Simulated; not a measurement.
# Mg8Er4, PBE: a self-consistent calculation at fixed positions

Program: an electronic-structure code (development build), plane waves with its own PAW datasets. The cell is a slab in vacuum. It was generated, and needn't be a real material.

## Input

Lengths are in Å, energies in eV and positions fractional. Keys for the starting density, mixing and convergence are left out.

```yaml
crystal:
  lattice:
    - [6.009177, 0.0, 0.0]
    - [2.983302, -5.203205, 0.0]
    - [0.0, 0.0, 17.045386]
  atoms:
    - { symbol: Mg, position: [0.834159, 0.820644, 0.04693] }
    - { symbol: Mg, position: [0.636818, 0.177302, 0.348224] }
    - { symbol: Mg, position: [0.813782, 0.319011, 0.056727] }
    - { symbol: Mg, position: [0.174388, 0.16563, 0.348437] }
    - { symbol: Mg, position: [0.392995, 0.856164, 0.047215] }
    - { symbol: Mg, position: [0.144918, 0.654236, 0.326517] }
    - { symbol: Mg, position: [0.00571, 0.973891, 0.487575] }
    - { symbol: Mg, position: [0.011132, 0.001038, 0.198185] }
    - { symbol: Er, position: [0.32215, 0.304682, 0.515468] }
    - { symbol: Er, position: [0.634957, 0.705323, 0.252061] }
    - { symbol: Er, position: [0.309527, 0.327728, 0.176479] }
    - { symbol: Er, position: [0.678251, 0.656106, 0.447158] }
kpoints:
  mp_grid: { grid: [4, 4, 1], shift: [0.5, 0.0, 0.0] }
magnetization:
  spin_polarized: false
scf:
  occupations: { method: fermi_dirac }
  lower_state_search: "off"
hamiltonian:
  pseudopotentials: { kind: paw }
  xc: pbe
basis:
  ecutwfc: 420
```

## Result

- Free energy: -63732.4830 eV per cell, -5311.0402 eV per atom (its zero depends on the PAW datasets)
- Energy extrapolated to zero smearing: -63731.2816 eV per cell
- Valence electrons: 168
- k-points at the start of the run: 8
- Spin: not polarised

Electrons near each atom are the smooth valence density's integral over a sphere (radii in Å: Mg 1.40, Er 1.40). The spheres may overlap, only waves up to 11 Å⁻¹ are summed, and the values aren't ionic charges.

| Atom | Electrons |
|---|---|
| Mg 1 | 8.88 |
| Mg 2 | 9.00 |
| Mg 3 | 8.84 |
| Mg 4 | 9.04 |
| Mg 5 | 8.87 |
| Mg 6 | 9.03 |
| Mg 7 | 8.86 |
| Mg 8 | 8.95 |
| Er 9 | 19.95 |
| Er 10 | 19.97 |
| Er 11 | 19.96 |
| Er 12 | 19.95 |

Long-wave Fourier components of the smooth valence density, as its integral over the cell times exp(-iG·r), in electrons:

| h k l | d, Å | Re | Im |
|---|---|---|---|
| 0 0 1 | 17.045 | -27.2 | -90.0 |
| 0 0 2 | 8.523 | 16.3 | -2.36 |
| 0 0 3 | 5.682 | -21.6 | -10.4 |
| 1 0 0 | 5.213 | -13.5 | -2.17 |
| 0 1 0 | 5.203 | -4.57 | -0.56 |
| 1 1 0 | 5.195 | -25.0 | -2.89 |
| 1 0 1 | 4.985 | 7.51 | 13.8 |
| 1 0 -1 | 4.985 | 5.02 | -1.41 |
| 0 1 1 | 4.976 | 14.3 | 8.90 |
| 0 1 -1 | 4.976 | 3.77 | 2.64 |
| 1 1 1 | 4.969 | 6.04 | 7.45 |
| 1 1 -1 | 4.969 | 15.7 | -16.2 |
| 1 0 2 | 4.447 | -12.4 | 4.82 |
| 1 0 -2 | 4.447 | 15.8 | 5.64 |

This state isn't known to be the ground state.
